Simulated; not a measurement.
# Ta4Te4Se4Ga, PBE: a self-consistent calculation at fixed positions

Program: an electronic-structure code (development build), plane waves with its own PAW datasets. The cell is strained, with displaced atoms. It was generated, and needn't be a real material.

## Input

Lengths are in Å, energies in eV and positions fractional. Keys for the starting density, mixing and convergence are left out.

```yaml
crystal:
  lattice:
    - [0.00432, 5.344787, 5.455259]
    - [5.557941, -0.045824, 5.505403]
    - [5.636721, 5.473711, -0.124604]
  atoms:
    - { symbol: Ta, position: [0.605805, 0.59278, 0.595483] }
    - { symbol: Ta, position: [0.206208, 0.583768, 0.600049] }
    - { symbol: Ta, position: [0.598562, 0.590377, 0.216] }
    - { symbol: Ta, position: [0.5855, 0.204771, 0.602101] }
    - { symbol: Te, position: [0.860586, 0.866264, 0.859009] }
    - { symbol: Te, position: [0.410966, 0.855611, 0.864807] }
    - { symbol: Te, position: [0.861827, 0.861093, 0.40652] }
    - { symbol: Te, position: [0.876192, 0.396262, 0.85764] }
    - { symbol: Se, position: [0.371645, 0.370794, 0.354745] }
    - { symbol: Se, position: [0.89055, 0.374655, 0.368942] }
    - { symbol: Se, position: [0.363414, 0.354301, 0.90053] }
    - { symbol: Se, position: [0.363602, 0.925362, 0.367296] }
    - { symbol: Ga, position: [0.996546, 0.006025, 0.993348] }
kpoints:
  mp_grid: { grid: [3, 3, 3], shift: [0.5, 0.5, 0.0] }
magnetization:
  spin_polarized: false
scf:
  occupations: { method: fermi_dirac }
  lower_state_search: "off"
hamiltonian:
  pseudopotentials: { kind: paw }
  xc: pbe
basis:
  ecutwfc: 420
```

## Result

- Free energy: -93314.9949 eV per cell, -7178.0765 eV per atom (its zero depends on the PAW datasets)
- Energy extrapolated to zero smearing: -93314.8833 eV per cell
- Valence electrons: 193
- k-points at the start of the run: 14
- Spin: not polarised

Electrons near each atom are the smooth valence density's integral over a sphere (radii in Å: Ta 1.40, Te 1.40, Se 1.40, Ga 1.40). The spheres may overlap, only waves up to 11 Å⁻¹ are summed, and the values aren't ionic charges.

| Atom | Electrons |
|---|---|
| Ta 1 | 11.11 |
| Ta 2 | 11.10 |
| Ta 3 | 11.12 |
| Ta 4 | 11.16 |
| Te 5 | 14.19 |
| Te 6 | 14.19 |
| Te 7 | 14.18 |
| Te 8 | 14.23 |
| Se 9 | 15.17 |
| Se 10 | 15.20 |
| Se 11 | 15.11 |
| Se 12 | 14.93 |
| Ga 13 | 12.13 |

Long-wave Fourier components of the smooth valence density, as its integral over the cell times exp(-iG·r), in electrons:

| h k l | d, Å | Re | Im |
|---|---|---|---|
| 0 0 1 | 6.505 | -14.3 | 9.05 |
| 0 1 0 | 6.384 | -13.3 | 4.27 |
| 1 1 1 | 6.311 | -11.2 | -8.02 |
| 1 0 0 | 6.303 | -13.9 | 8.81 |
| 0 1 1 | 5.594 | 13.6 | 0.43 |
| 1 1 0 | 5.540 | 8.06 | 0.55 |
| 1 0 1 | 5.430 | 12.7 | 0.27 |
| 1 0 -1 | 3.962 | 15.4 | -3.93 |
| 0 1 -1 | 3.941 | 16.4 | -1.87 |
| 1 1 2 | 3.925 | 15.9 | -2.59 |
| 1 2 1 | 3.911 | 15.9 | 6.10 |
| 1 -1 0 | 3.868 | 16.4 | -1.89 |
| 2 1 1 | 3.818 | 14.2 | 0.10 |
| 0 1 2 | 3.397 | 18.5 | 9.90 |

This state isn't known to be the ground state.
